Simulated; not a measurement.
# Se2Nd2, PBE +U: a self-consistent calculation at fixed positions

Program: an electronic-structure code (development build), plane waves with its own PAW datasets. The cell matches entry 1537356 of the Crystallography Open Database, at 1.040 times its volume per atom.

## Input

Lengths are in Å, energies in eV and positions fractional. Keys for the starting density, mixing and convergence are left out.

```yaml
crystal:
  lattice:
    - [2.97844604, 5.95689208, 2.97844604]
    - [2.97844604, 0.0, 2.97844604]
    - [-2.97844604, 0.0, 2.97844604]
  atoms:
    - { symbol: Se, position: [0.0, 0.5, 0.5] }
    - { symbol: Se, position: [0.5, 0.5, 0.0] }
    - { symbol: Nd, position: [0.0, 0.0, 0.0], spin: 3.0 }
    - { symbol: Nd, position: [0.5, 0.0, 0.5], spin: 3.0 }
kpoints:
  mp_grid: { grid: [3, 5, 4], shift: [0.5, 0.0, 0.0] }
magnetization:
  spin_polarized: true
scf:
  occupations: { method: fermi_dirac }
hamiltonian:
  pseudopotentials: { kind: paw }
  xc: pbe
  hubbard:
    projectors: all-electron-ortho-atomic
    sites: [{ species: Nd, l: f, u_eff: 6.73 }]
basis:
  ecutwfc: 420
```

## Result

- Free energy: -25606.0413 eV per cell, -6401.5103 eV per atom (its zero depends on the PAW datasets)
- Energy extrapolated to zero smearing: -25606.0044 eV per cell
- Valence electrons: 60
- k-points at the start of the run: 31 (the crystal's symmetry wasn't imposed)
- Spin: collinear
- Total spin moment of the cell: about 6.5 μB

Electrons near each atom are the smooth valence density's integral over a sphere (radii in Å: Se 1.40, Nd 1.40). The spheres may overlap, only waves up to 11 Å⁻¹ are summed, and the values aren't ionic charges. The spin moments are the program's own, from other spheres that don't overlap.

| Atom | Electrons | Spin moment, μB |
|---|---|---|
| Se 1 | 15.24 | -0.02 |
| Se 2 | 15.24 | -0.02 |
| Nd 3 | 11.47 | 3.08 |
| Nd 4 | 11.47 | 3.08 |

Long-wave Fourier components of the smooth valence density, as its integral over the cell times exp(-iG·r), in electrons:

| h k l | d, Å | Re | Im |
|---|---|---|---|
| 2 1 0 | 3.439 | -8.54 | 0.00 |
| 0 1 0 | 3.439 | -8.55 | 0.00 |
| 1 0 1 | 3.439 | -8.54 | 0.00 |
| 1 0 -1 | 3.439 | -8.54 | 0.00 |
| 1 1 1 | 2.978 | 34.5 | 0.00 |
| 1 1 -1 | 2.978 | 34.5 | 0.00 |
| 2 0 0 | 2.978 | 34.5 | 0.00 |
| 0 0 2 | 2.106 | 23.5 | 0.00 |
| 1 -1 1 | 2.106 | 23.4 | 0.00 |
| 1 -1 -1 | 2.106 | 23.4 | 0.00 |
| 2 2 0 | 2.106 | 23.5 | 0.00 |
| 3 1 1 | 2.106 | 23.4 | 0.00 |
| 3 1 -1 | 2.106 | 23.4 | 0.00 |
| 3 2 -1 | 1.796 | -9.20 | 0.00 |

This state isn't known to be the ground state. An open f shell has many self-consistent states, and a run often ends in a higher one.
